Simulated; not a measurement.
# CsCdN3O6, PBE: a self-consistent calculation at fixed positions

Program: an electronic-structure code (development build), plane waves with its own PAW datasets. The cell is strained, with displaced atoms. It was generated, and needn't be a real material.

## Input

Lengths are in Å, energies in eV and positions fractional. Keys for the starting density, mixing and convergence are left out.

```yaml
crystal:
  lattice:
    - [5.330038, 0.102909, -0.009234]
    - [0.102909, 5.390269, 0.027687]
    - [-0.009234, 0.027687, 5.371561]
  atoms:
    - { symbol: Cs, position: [0.988264, 0.998884, 0.985774] }
    - { symbol: Cd, position: [0.492713, 0.494566, 0.497422] }
    - { symbol: "N", position: [0.005291, 0.498705, 0.500035] }
    - { symbol: "N", position: [0.47422, 0.997479, 0.495117] }
    - { symbol: "N", position: [0.501892, 0.519959, 0.015102] }
    - { symbol: O, position: [0.007948, 0.241434, 0.49021] }
    - { symbol: O, position: [0.009454, 0.76822, 0.503029] }
    - { symbol: O, position: [0.501767, 0.989854, 0.225892] }
    - { symbol: O, position: [0.508046, 0.000113, 0.765116] }
    - { symbol: O, position: [0.239844, 0.476127, 0.013128] }
    - { symbol: O, position: [0.75449, 0.494373, 0.995513] }
kpoints:
  mp_grid: { grid: [4, 4, 4], shift: [0.5, 0.0, 0.5] }
magnetization:
  spin_polarized: false
scf:
  occupations: { method: fermi_dirac }
  lower_state_search: "off"
hamiltonian:
  pseudopotentials: { kind: paw }
  xc: pbe
basis:
  ecutwfc: 420
```

## Result

- Free energy: -18459.1533 eV per cell, -1678.1048 eV per atom (its zero depends on the PAW datasets)
- Energy extrapolated to zero smearing: -18458.9492 eV per cell
- Valence electrons: 80
- k-points at the start of the run: 32
- Spin: not polarised

Electrons near each atom are the smooth valence density's integral over a sphere (radii in Å: Cs 1.40, Cd 1.40, N 1.02, O 0.95). The spheres may overlap, only waves up to 11 Å⁻¹ are summed, and the values aren't ionic charges.

| Atom | Electrons |
|---|---|
| Cs 1 | 6.75 |
| Cd 2 | 18.49 |
| N 3 | 5.03 |
| N 4 | 4.88 |
| N 5 | 5.16 |
| O 6 | 5.58 |
| O 7 | 5.49 |
| O 8 | 5.50 |
| O 9 | 5.51 |
| O 10 | 5.54 |
| O 11 | 5.65 |

Long-wave Fourier components of the smooth valence density, as its integral over the cell times exp(-iG·r), in electrons:

| h k l | d, Å | Re | Im |
|---|---|---|---|
| 0 1 0 | 5.387 | -14.2 | -0.60 |
| 0 0 1 | 5.371 | -14.0 | -0.76 |
| 1 0 0 | 5.327 | -14.8 | -1.43 |
| 1 1 0 | 3.863 | 6.18 | 0.24 |
| 0 1 1 | 3.824 | 6.76 | 1.38 |
| 1 0 -1 | 3.789 | 6.30 | 1.51 |
| 0 1 -1 | 3.784 | 6.83 | -1.00 |
| 1 0 1 | 3.775 | 4.68 | 3.30 |
| 1 -1 0 | 3.717 | 7.02 | 1.09 |
| 1 1 1 | 3.143 | -4.19 | -1.00 |
| 1 1 -1 | 3.129 | -3.38 | -0.70 |
| 1 -1 -1 | 3.071 | -3.77 | 1.32 |
| 1 -1 1 | 3.043 | -1.89 | 0.67 |
| 0 2 0 | 2.693 | 30.7 | 2.62 |

This state isn't known to be the ground state.
